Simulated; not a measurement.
# NdP2Ni2, r2SCAN: a self-consistent calculation at fixed positions

Program: an electronic-structure code (development build), plane waves with its own PAW datasets. The cell is disordered. It was generated, and needn't be a real material.

## Input

Lengths are in Å, energies in eV and positions fractional. Keys for the starting density, mixing and convergence are left out.

```yaml
crystal:
  lattice:
    - [4.076081, -0.210766, -0.076789]
    - [-0.515924, 4.281912, -0.693755]
    - [0.123135, -0.502343, 4.470268]
  atoms:
    - { symbol: Nd, position: [0.681154, 0.390854, 0.54505] }
    - { symbol: P, position: [0.623499, 0.016958, 0.941482] }
    - { symbol: P, position: [0.077389, 0.833463, 0.946797] }
    - { symbol: Ni, position: [0.155887, 0.334827, 0.941385] }
    - { symbol: Ni, position: [0.382644, 0.782107, 0.311369] }
kpoints:
  mp_grid: { grid: [5, 4, 4], shift: [0.5, 0.5, 0.0] }
magnetization:
  spin_polarized: false
scf:
  occupations: { method: gaussian, width: 0.2326 }
  lower_state_search: standard
hamiltonian:
  pseudopotentials: { kind: paw }
  xc: r2scan
basis:
  ecutwfc: 500
```

## Result

- Free energy: -20552.1594 eV per cell, -4110.4319 eV per atom (its zero depends on the PAW datasets)
- Energy extrapolated to zero smearing: -20552.0148 eV per cell
- Valence electrons: 60
- k-points at the start of the run: 40
- Spin: not polarised

Electrons near each atom are the smooth valence density's integral over a sphere (radii in Å: Nd 1.40, P 1.39, Ni 1.38). The spheres may overlap, only waves up to 11 Å⁻¹ are summed, and the values aren't ionic charges.

| Atom | Electrons |
|---|---|
| Nd 1 | 11.85 |
| P 2 | 5.25 |
| P 3 | 5.44 |
| Ni 4 | 18.22 |
| Ni 5 | 18.00 |

Long-wave Fourier components of the smooth valence density, as the integral over the cell of the density times exp(-iG·r), in electrons:

| h k l | d, Å | Re | Im |
|---|---|---|---|
| 0 0 1 | 4.330 | 5.43 | -4.08 |
| 0 1 0 | 4.146 | -7.43 | -1.71 |
| 1 0 0 | 4.024 | -6.03 | -14.2 |
| 0 1 -1 | 3.509 | -17.5 | -4.81 |
| 1 -1 0 | 3.165 | -8.52 | 13.4 |
| 1 0 -1 | 2.996 | 20.1 | -23.8 |
| 1 0 1 | 2.902 | 7.34 | -0.77 |
| 1 -1 1 | 2.811 | 14.4 | 24.3 |
| 1 1 0 | 2.672 | -1.03 | -12.4 |
| 0 1 1 | 2.656 | 15.1 | -16.0 |
| 1 1 -1 | 2.504 | -8.50 | 15.8 |
| 1 -1 -1 | 2.359 | 4.88 | 1.01 |
| 0 1 -2 | 2.177 | -4.99 | -16.7 |
| 0 0 2 | 2.165 | 4.04 | 14.0 |

This state isn't known to be the ground state. Spin polarisation was switched off, and a magnetic state may lie much lower.
